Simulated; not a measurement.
# La2Os4, r2SCAN: a self-consistent calculation at fixed positions

Program: an electronic-structure code (development build), plane waves with its own PAW datasets. The cell is strained, with displaced atoms. It was generated, and needn't be a real material.

## Input

Lengths are in Å, energies in eV and positions fractional. Keys for the starting density, mixing and convergence are left out.

```yaml
crystal:
  lattice:
    - [0.002263, 3.969123, 3.972974]
    - [3.94458, 0.022746, 3.952491]
    - [3.966745, 3.970804, 0.000582]
  atoms:
    - { symbol: La, position: [0.021454, 0.997195, 0.979183] }
    - { symbol: La, position: [0.266165, 0.253499, 0.263901] }
    - { symbol: Os, position: [0.628638, 0.62946, 0.620923] }
    - { symbol: Os, position: [0.112963, 0.624086, 0.626228] }
    - { symbol: Os, position: [0.610096, 0.635757, 0.147334] }
    - { symbol: Os, position: [0.624945, 0.156216, 0.606127] }
kpoints:
  mp_grid: { grid: [4, 4, 4], shift: [0.5, 0.5, 0.0] }
magnetization:
  spin_polarized: false
scf:
  occupations: { method: gaussian, width: 0.0506 }
  lower_state_search: "off"
hamiltonian:
  pseudopotentials: { kind: paw }
  xc: r2scan
basis:
  ecutwfc: 500
```

## Result

- Free energy: -58119.5775 eV per cell, -9686.5963 eV per atom (its zero depends on the PAW datasets)
- Energy extrapolated to zero smearing: -58119.5731 eV per cell
- Valence electrons: 86
- k-points at the start of the run: 32
- Spin: not polarised

Electrons near each atom are the smooth valence density's integral over a sphere (radii in Å: La 1.40, Os 1.40). The spheres may overlap, only waves up to 11 Å⁻¹ are summed, and the values aren't ionic charges.

| Atom | Electrons |
|---|---|
| La 1 | 8.29 |
| La 2 | 8.32 |
| Os 3 | 14.80 |
| Os 4 | 14.78 |
| Os 5 | 14.79 |
| Os 6 | 14.80 |

Long-wave Fourier components of the smooth valence density, as its integral over the cell times exp(-iG·r), in electrons:

| h k l | d, Å | Re | Im |
|---|---|---|---|
| 1 1 1 | 4.581 | -9.96 | -9.86 |
| 0 0 1 | 4.580 | -13.8 | 9.23 |
| 1 0 0 | 4.577 | -11.4 | 9.82 |
| 0 1 0 | 4.546 | -11.9 | 10.0 |
| 1 1 0 | 3.962 | 1.01 | -0.20 |
| 1 0 1 | 3.958 | 1.26 | 1.14 |
| 0 1 1 | 3.954 | 3.17 | 1.23 |
| 2 1 1 | 2.808 | 6.71 | -3.21 |
| 1 1 2 | 2.806 | 6.92 | 2.55 |
| 1 0 -1 | 2.806 | 6.95 | -5.10 |
| 0 1 -1 | 2.793 | 7.19 | 1.49 |
| 1 2 1 | 2.792 | 6.84 | 1.22 |
| 1 -1 0 | 2.789 | 6.82 | -1.71 |
| 2 1 0 | 2.394 | 10.7 | 13.5 |

This state isn't known to be the ground state.
